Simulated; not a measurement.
# Ru4Nb2Al2, RPBE: a self-consistent calculation at fixed positions

Program: an electronic-structure code (development build), plane waves with its own PAW datasets. The cell is a crystal's, with a point defect. It was generated, and needn't be a real material.

## Input

Lengths are in Å, energies in eV and positions fractional. Keys for the starting density, mixing and convergence are left out.

```yaml
crystal:
  lattice:
    - [-3.090438, 0.002775, 3.050686]
    - [3.015855, 0.021794, 2.976103]
    - [0.019019, 6.041652, 0.024569]
  atoms:
    - { symbol: Ru, position: [0.001676, 0.519293, 0.238626] }
    - { symbol: Ru, position: [0.460186, 0.99704, 0.767205] }
    - { symbol: Ru, position: [0.05007, 0.511359, 0.758519] }
    - { symbol: Nb, position: [0.489266, 0.991616, 0.239203] }
    - { symbol: Al, position: [0.96521, 0.021846, 0.984827] }
    - { symbol: Al, position: [0.471092, 0.492868, 0.482413] }
    - { symbol: Ru, position: [0.953207, 0.970349, 0.504973] }
    - { symbol: Nb, position: [0.549322, 0.523885, 0.978222] }
kpoints:
  mp_grid: { grid: [4, 4, 3], shift: [0.0, 0.5, 0.0] }
magnetization:
  spin_polarized: false
scf:
  occupations: { method: fermi_dirac, width: 0.0103 }
  lower_state_search: "off"
hamiltonian:
  pseudopotentials: { kind: paw }
  xc: rpbe
basis:
  ecutwfc: 420
```

## Result

- Free energy: -33742.9771 eV per cell, -4217.8721 eV per atom (its zero depends on the PAW datasets)
- Energy extrapolated to zero smearing: -33742.9767 eV per cell
- Valence electrons: 96
- k-points at the start of the run: 24
- Spin: not polarised

Electrons near each atom are the smooth valence density's integral over a sphere (radii in Å: Ru 1.40, Nb 1.40, Al 1.40). The spheres may overlap, only waves up to 11 Å⁻¹ are summed, and the values aren't ionic charges.

| Atom | Electrons |
|---|---|
| Ru 1 | 15.47 |
| Ru 2 | 15.61 |
| Ru 3 | 15.59 |
| Nb 4 | 11.82 |
| Al 5 | 2.88 |
| Al 6 | 2.64 |
| Ru 7 | 15.37 |
| Nb 8 | 12.06 |

Long-wave Fourier components of the smooth valence density, as the integral over the cell of the density times exp(-iG·r), in electrons:

| h k l | d, Å | Re | Im |
|---|---|---|---|
| 0 0 1 | 6.041 | 0.85 | 4.92 |
| 1 0 0 | 4.342 | 5.84 | -1.19 |
| 0 1 0 | 4.237 | -0.01 | 6.49 |
| 1 0 1 | 3.528 | -11.6 | -4.58 |
| 1 0 -1 | 3.524 | -21.6 | 2.74 |
| 0 1 1 | 3.486 | -15.8 | 1.61 |
| 0 1 -1 | 3.452 | -16.8 | -3.06 |
| 1 -1 0 | 3.052 | -18.1 | -0.78 |
| 0 0 2 | 3.021 | -18.2 | 2.39 |
| 1 1 0 | 3.013 | -19.0 | 3.17 |
| 1 -1 -1 | 2.732 | -4.19 | -0.79 |
| 1 -1 1 | 2.717 | -6.30 | -3.22 |
| 1 1 1 | 2.705 | -5.06 | -7.69 |
| 1 1 -1 | 2.687 | -4.43 | -5.84 |

This state isn't known to be the ground state.
